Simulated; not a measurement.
# Rh4Sn4, PBE with spin-orbit coupling: a self-consistent calculation at fixed positions

Program: an electronic-structure code (development build), plane waves with its own PAW datasets. The cell matches entry 7221174 of the Crystallography Open Database, at 1.000 times its volume per atom.

## Input

Lengths are in Å, energies in eV and positions fractional. Keys for the starting density, mixing and convergence are left out.

```yaml
crystal:
  lattice:
    - [5.132472, 0.0, 0.0]
    - [0.0, 5.132472, 0.0]
    - [0.0, 0.0, 5.132472]
  atoms:
    - { symbol: Rh, position: [0.1, 0.1, 0.1] }
    - { symbol: Rh, position: [0.4, 0.9, 0.6] }
    - { symbol: Rh, position: [0.6, 0.4, 0.9] }
    - { symbol: Rh, position: [0.9, 0.6, 0.4] }
    - { symbol: Sn, position: [0.4, 0.4, 0.4] }
    - { symbol: Sn, position: [0.1, 0.6, 0.9] }
    - { symbol: Sn, position: [0.9, 0.1, 0.6] }
    - { symbol: Sn, position: [0.6, 0.9, 0.1] }
kpoints:
  mp_grid: { grid: [4, 4, 4], shift: [0.5, 0.5, 0.5] }
magnetization:
  noncollinear: true
  spin_orbit: true
scf:
  occupations: { method: fermi_dirac, width: 0.0873 }
hamiltonian:
  pseudopotentials: { kind: paw_fr }
  xc: pbe
basis:
  ecutwfc: 420
```

## Result

- Free energy: -49727.4414 eV per cell, -6215.9302 eV per atom (its zero depends on the PAW datasets)
- Energy extrapolated to zero smearing: -49727.4087 eV per cell
- Valence electrons: 124
- k-points at the start of the run: 4
- Spin: spinor wavefunctions, with every site's spin moment under 0.01 μB

Electrons near each atom are the smooth valence density's integral over a sphere (radii in Å: Rh 1.40, Sn 1.40). The spheres may overlap, only waves up to 11 Å⁻¹ are summed, and the values aren't ionic charges.

| Atom | Electrons |
|---|---|
| Rh 1 | 16.36 |
| Rh 2 | 16.36 |
| Rh 3 | 16.36 |
| Rh 4 | 16.36 |
| Sn 5 | 12.46 |
| Sn 6 | 12.46 |
| Sn 7 | 12.46 |
| Sn 8 | 12.46 |

Long-wave Fourier components of the smooth valence density, as its integral over the cell times exp(-iG·r), in electrons:

| h k l | d, Å | Re | Im |
|---|---|---|---|
| 0 1 1 | 3.629 | 0.00 | -5.57 |
| 0 1 -1 | 3.629 | 0.00 | -5.57 |
| 1 0 1 | 3.629 | 0.00 | -5.57 |
| 1 0 -1 | 3.629 | 0.00 | 5.57 |
| 1 1 0 | 3.629 | 0.00 | -5.57 |
| 1 -1 0 | 3.629 | 0.00 | -5.57 |
| 1 1 1 | 2.963 | 5.48 | 15.1 |
| 1 1 -1 | 2.963 | 5.48 | -15.1 |
| 1 -1 1 | 2.963 | 5.48 | -15.1 |
| 1 -1 -1 | 2.963 | 5.48 | 15.1 |
| 0 0 2 | 2.566 | 20.1 | 0.00 |
| 0 2 0 | 2.566 | 20.1 | 0.00 |
| 2 0 0 | 2.566 | 20.1 | 0.00 |
| 0 1 2 | 2.295 | 0.00 | -44.0 |

This state isn't known to be the ground state.
